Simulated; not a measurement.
# H4Cl4O5NMo2, r2SCAN: a self-consistent calculation at fixed positions

Program: an electronic-structure code (development build), plane waves with its own PAW datasets. The cell is a crystal's, with a point defect. It was generated, and needn't be a real material.

## Input

Lengths are in Å, energies in eV and positions fractional. Keys for the starting density, mixing and convergence are left out.

```yaml
crystal:
  lattice:
    - [9.381536, -0.357209, 0.076981]
    - [-0.150547, 3.961498, 0.011806]
    - [0.057656, 0.020981, 7.095809]
  atoms:
    - { symbol: H, position: [0.117385, 0.225582, 0.035069] }
    - { symbol: H, position: [0.384588, 0.785838, 0.548003] }
    - { symbol: H, position: [0.879484, 0.226501, 0.049795] }
    - { symbol: H, position: [0.619198, 0.785983, 0.541816] }
    - { symbol: Cl, position: [0.241764, 0.229255, 0.193092] }
    - { symbol: Cl, position: [0.2603, 0.769711, 0.698897] }
    - { symbol: Cl, position: [0.750051, 0.230642, 0.188851] }
    - { symbol: Cl, position: [0.748494, 0.76839, 0.693196] }
    - { symbol: O, position: [0.004971, 0.753825, 0.215188] }
    - { symbol: O, position: [0.502933, 0.257978, 0.718234] }
    - { symbol: O, position: [0.997075, 0.285453, 0.49208] }
    - { symbol: O, position: [0.502988, 0.730808, 0.992153] }
    - { symbol: O, position: [0.996628, 0.254459, 0.923402] }
    - { symbol: "N", position: [0.501234, 0.744158, 0.416127] }
    - { symbol: Mo, position: [0.996317, 0.310862, 0.246566] }
    - { symbol: Mo, position: [0.496751, 0.68917, 0.753198] }
kpoints:
  mp_grid: { grid: [2, 5, 3], shift: [0.5, 0.0, 0.0] }
magnetization:
  spin_polarized: false
scf:
  occupations: { method: methfessel_paxton, width: 0.0663 }
  lower_state_search: "off"
hamiltonian:
  pseudopotentials: { kind: paw }
  xc: r2scan
basis:
  ecutwfc: 500
```

## Result

- Free energy: -17555.3016 eV per cell, -1097.2064 eV per atom (its zero depends on the PAW datasets)
- Energy extrapolated to zero smearing: -17555.3011 eV per cell
- Valence electrons: 95
- k-points at the start of the run: 15
- Spin: not polarised

Electrons near each atom are the smooth valence density's integral over a sphere (radii in Å: H 0.66, Cl 1.28, O 0.95, N 1.02, Mo 1.40). The spheres may overlap, only waves up to 11 Å⁻¹ are summed, and the values aren't ionic charges.

| Atom | Electrons |
|---|---|
| H 1 | 0.63 |
| H 2 | 0.70 |
| H 3 | 0.69 |
| H 4 | 0.67 |
| Cl 5 | 6.26 |
| Cl 6 | 6.31 |
| Cl 7 | 6.28 |
| Cl 8 | 6.25 |
| O 9 | 5.73 |
| O 10 | 5.76 |
| O 11 | 5.61 |
| O 12 | 5.67 |
| O 13 | 5.51 |
| N 14 | 4.45 |
| Mo 15 | 13.63 |
| Mo 16 | 13.87 |

Long-wave Fourier components of the smooth valence density, as its integral over the cell times exp(-iG·r), in electrons:

| h k l | d, Å | Re | Im |
|---|---|---|---|
| 1 0 0 | 9.360 | 0.92 | 0.42 |
| 0 0 1 | 7.095 | 2.05 | 0.55 |
| 1 0 1 | 5.700 | 2.87 | -30.4 |
| 1 0 -1 | 5.609 | 2.47 | 30.1 |
| 2 0 0 | 4.680 | 31.1 | 0.58 |
| 0 1 0 | 3.953 | -6.46 | -0.87 |
| 2 0 1 | 3.937 | 0.24 | -0.12 |
| 2 0 -1 | 3.877 | 2.41 | -0.79 |
| 1 -1 0 | 3.745 | -0.86 | 27.8 |
| 0 0 2 | 3.547 | -22.5 | -8.03 |
| 1 1 0 | 3.546 | 0.45 | -27.1 |
| 0 1 1 | 3.463 | -18.3 | -4.36 |
| 0 1 -1 | 3.443 | 18.9 | -3.74 |
| 1 0 2 | 3.336 | 1.42 | 0.66 |

This state isn't known to be the ground state.
